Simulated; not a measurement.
# Ir4Ce2Sn4, a composed functional: a self-consistent calculation at fixed positions

Program: an electronic-structure code (development build), plane waves with its own PAW datasets. The cell is strained, with displaced atoms. It was generated, and needn't be a real material.

## Input

Lengths are in Å, energies in eV and positions fractional. Keys for the starting density, mixing and convergence are left out.

```yaml
crystal:
  lattice:
    - [4.432093, -0.037664, 0.078091]
    - [-0.037664, 4.485484, 0.067019]
    - [0.174337, 0.149619, 9.846656]
  atoms:
    - { symbol: Ir, position: [0.998163, 0.493494, 0.638988] }
    - { symbol: Ir, position: [0.493164, 0.99099, 0.359873] }
    - { symbol: Ce, position: [0.994965, 0.500915, 0.246418] }
    - { symbol: Ce, position: [0.493444, 0.001203, 0.762317] }
    - { symbol: Sn, position: [0.997574, 0.987017, 0.504163] }
    - { symbol: Sn, position: [0.5082, 0.510729, 0.501296] }
    - { symbol: Ir, position: [0.000637, 0.003793, 0.003209] }
    - { symbol: Ir, position: [0.493892, 0.499083, 0.997652] }
    - { symbol: Sn, position: [0.006524, 0.504475, 0.889342] }
    - { symbol: Sn, position: [0.506758, 0.011284, 0.103848] }
kpoints:
  mp_grid: { grid: [4, 4, 2], shift: [0.0, 0.5, 0.5] }
magnetization:
  spin_polarized: false
scf:
  occupations: { method: gaussian, width: 0.0222 }
  lower_state_search: "off"
hamiltonian:
  pseudopotentials: { kind: paw }
  xc: { exchange: pbe, correlation: lyp }
basis:
  ecutwfc: 420
```

## Result

- Free energy: -84906.8311 eV per cell, -8490.6831 eV per atom (its zero depends on the PAW datasets)
- Energy extrapolated to zero smearing: -84906.8275 eV per cell
- Valence electrons: 148
- k-points at the start of the run: 16
- Spin: not polarised

Electrons near each atom are the smooth valence density's integral over a sphere (radii in Å: Ir 1.40, Ce 1.40, Sn 1.40). The spheres may overlap, only waves up to 11 Å⁻¹ are summed, and the values aren't ionic charges.

| Atom | Electrons |
|---|---|
| Ir 1 | 16.32 |
| Ir 2 | 16.26 |
| Ce 3 | 9.32 |
| Ce 4 | 9.34 |
| Sn 5 | 12.66 |
| Sn 6 | 12.67 |
| Ir 7 | 16.44 |
| Ir 8 | 16.44 |
| Sn 9 | 13.05 |
| Sn 10 | 13.12 |

Long-wave Fourier components of the smooth valence density, as its integral over the cell times exp(-iG·r), in electrons:

| h k l | d, Å | Re | Im |
|---|---|---|---|
| 0 0 1 | 9.839 | 6.91 | 0.70 |
| 0 0 2 | 4.919 | 33.5 | 0.17 |
| 0 1 0 | 4.483 | -0.05 | 0.93 |
| 1 0 0 | 4.429 | 0.04 | -0.33 |
| 0 1 1 | 4.128 | 1.13 | -21.2 |
| 1 0 1 | 4.094 | -0.24 | 17.3 |
| 0 1 -1 | 4.034 | 0.32 | 16.3 |
| 1 0 -1 | 3.986 | -1.20 | -19.1 |
| 0 1 2 | 3.365 | -1.27 | 5.22 |
| 1 0 2 | 3.352 | 0.74 | -6.30 |
| 0 0 3 | 3.280 | 14.0 | 0.56 |
| 0 1 -2 | 3.264 | 2.45 | -3.40 |
| 1 0 -2 | 3.235 | -1.98 | 6.60 |
| 1 -1 0 | 3.179 | -9.93 | 0.01 |

This state isn't known to be the ground state.
